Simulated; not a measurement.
# Ta4Se8Pb4, PBE: a self-consistent calculation at fixed positions

Program: an electronic-structure code (development build), plane waves with its own PAW datasets. The cell is strained, with displaced atoms. It was generated, and needn't be a real material.

## Input

Lengths are in Å, energies in eV and positions fractional. Keys for the starting density, mixing and convergence are left out.

```yaml
crystal:
  lattice:
    - [6.846599, -0.109777, -0.008652]
    - [-3.518369, 6.178279, 0.01277]
    - [3.411542, -0.041638, 9.682156]
  atoms:
    - { symbol: Ta, position: [0.407175, 0.334726, 0.493765] }
    - { symbol: Ta, position: [0.375602, 0.846913, 0.521156] }
    - { symbol: Ta, position: [0.878563, 0.309999, 0.509081] }
    - { symbol: Ta, position: [0.921768, 0.873493, 0.513104] }
    - { symbol: Se, position: [0.35965, 0.991793, 0.307544] }
    - { symbol: Se, position: [0.393892, 0.501291, 0.293453] }
    - { symbol: Se, position: [0.853853, 0.011831, 0.308087] }
    - { symbol: Se, position: [0.802138, 0.497953, 0.336128] }
    - { symbol: Se, position: [0.132216, 0.003816, 0.673868] }
    - { symbol: Se, position: [0.197849, 0.526968, 0.675075] }
    - { symbol: Se, position: [0.706703, 0.058918, 0.685879] }
    - { symbol: Se, position: [0.619217, 0.459093, 0.695612] }
    - { symbol: Pb, position: [0.044608, 0.009706, 0.995102] }
    - { symbol: Pb, position: [0.008466, 0.484802, 0.99769] }
    - { symbol: Pb, position: [0.493858, 0.98813, 0.989853] }
    - { symbol: Pb, position: [0.479016, 0.52128, 0.010111] }
kpoints:
  mp_grid: { grid: [3, 3, 2], shift: [0.0, 0.5, 0.0] }
magnetization:
  spin_polarized: false
scf:
  occupations: { method: fermi_dirac }
  lower_state_search: "off"
hamiltonian:
  pseudopotentials: { kind: paw }
  xc: pbe
basis:
  ecutwfc: 420
```

## Result

- Free energy: -131112.7577 eV per cell, -8194.5474 eV per atom (its zero depends on the PAW datasets)
- Energy extrapolated to zero smearing: -131112.6409 eV per cell
- Valence electrons: 236
- k-points at the start of the run: 10
- Spin: not polarised

Electrons near each atom are the smooth valence density's integral over a sphere (radii in Å: Ta 1.40, Se 1.40, Pb 1.40). The spheres may overlap, only waves up to 11 Å⁻¹ are summed, and the values aren't ionic charges.

| Atom | Electrons |
|---|---|
| Ta 1 | 11.22 |
| Ta 2 | 11.08 |
| Ta 3 | 11.15 |
| Ta 4 | 11.17 |
| Se 5 | 15.02 |
| Se 6 | 15.00 |
| Se 7 | 14.99 |
| Se 8 | 15.16 |
| Se 9 | 15.44 |
| Se 10 | 15.17 |
| Se 11 | 15.33 |
| Se 12 | 15.06 |
| Pb 13 | 11.93 |
| Pb 14 | 11.91 |
| Pb 15 | 11.95 |
| Pb 16 | 11.97 |

Long-wave Fourier components of the smooth valence density, as the integral over the cell of the density times exp(-iG·r), in electrons:

| h k l | d, Å | Re | Im |
|---|---|---|---|
| 0 0 1 | 9.686 | -44.1 | 2.59 |
| 0 1 0 | 6.121 | 3.99 | -9.40 |
| 1 -1 0 | 5.786 | 5.77 | -0.42 |
| 1 -1 1 | 5.774 | -3.73 | 1.14 |
| 1 0 0 | 5.641 | -6.76 | -2.25 |
| 1 0 1 | 5.639 | 1.15 | 0.34 |
| 0 1 1 | 5.181 | 0.79 | 7.31 |
| 0 1 -1 | 5.168 | -7.93 | 4.08 |
| 0 0 2 | 4.843 | 6.46 | -6.81 |
| 1 -1 -1 | 4.425 | 2.01 | 11.1 |
| 1 -1 2 | 4.410 | 1.43 | -1.64 |
| 1 0 -1 | 4.356 | -4.23 | -13.3 |
| 1 0 2 | 4.352 | -0.05 | -11.5 |
| 0 1 2 | 3.803 | 1.57 | 1.15 |

This state isn't known to be the ground state.
